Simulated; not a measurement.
# Ge2N2, r2SCAN: a self-consistent calculation at fixed positions

Program: an electronic-structure code (development build), plane waves with its own PAW datasets. The cell is a known structure type with other elements put in, at an estimated volume. It was generated, and needn't be a real material.

## Input

Lengths are in Å, energies in eV and positions fractional. Keys for the starting density, mixing and convergence are left out.

```yaml
crystal:
  lattice:
    - [1.604028, 2.778257, 0.0]
    - [-1.604028, 2.778257, 0.0]
    - [0.0, 0.0, 5.211576]
  atoms:
    - { symbol: Ge, position: [0.3333, 0.3334, 0.0] }
    - { symbol: Ge, position: [0.6666, 0.6667, 0.5] }
    - { symbol: "N", position: [0.3333, 0.3334, 0.375] }
    - { symbol: "N", position: [0.6666, 0.6667, 0.875] }
kpoints:
  mp_grid: { grid: [6, 6, 4], shift: [0.0, 0.0, 0.5] }
magnetization:
  spin_polarized: false
scf:
  occupations: { method: methfessel_paxton, width: 0.037 }
  lower_state_search: "off"
hamiltonian:
  pseudopotentials: { kind: paw }
  xc: r2scan
basis:
  ecutwfc: 500
```

## Result

- Free energy: -9372.3348 eV per cell, -2343.0837 eV per atom (its zero depends on the PAW datasets)
- Energy extrapolated to zero smearing: -9372.3345 eV per cell
- Valence electrons: 38
- k-points at the start of the run: 26
- Spin: not polarised

Electrons near each atom are the smooth valence density's integral over a sphere (radii in Å: Ge 1.40, N 1.02). The spheres may overlap, only waves up to 11 Å⁻¹ are summed, and the values aren't ionic charges.

| Atom | Electrons |
|---|---|
| Ge 1 | 13.76 |
| Ge 2 | 13.76 |
| N 3 | 5.01 |
| N 4 | 5.01 |

Long-wave Fourier components of the smooth valence density, as its integral over the cell times exp(-iG·r), in electrons:

| h k l | d, Å | Re | Im |
|---|---|---|---|
| 0 1 0 | 2.778 | -12.4 | 0.00 |
| 1 0 0 | 2.778 | -12.4 | 0.00 |
| 1 1 0 | 2.778 | -12.4 | 0.00 |
| 0 0 2 | 2.606 | 17.7 | 6.05 |
| 0 1 1 | 2.452 | -3.47 | -11.3 |
| 0 1 -1 | 2.452 | 3.47 | -11.3 |
| 1 0 1 | 2.452 | -3.47 | -11.3 |
| 1 0 -1 | 2.452 | 3.47 | -11.3 |
| 1 1 1 | 2.452 | 3.47 | 11.3 |
| 1 1 -1 | 2.452 | -3.47 | 11.3 |
| 0 1 2 | 1.901 | -7.06 | -1.89 |
| 0 1 -2 | 1.901 | -7.06 | 1.90 |
| 1 0 2 | 1.901 | -7.06 | -1.90 |
| 1 0 -2 | 1.901 | -7.06 | 1.89 |

This state isn't known to be the ground state.
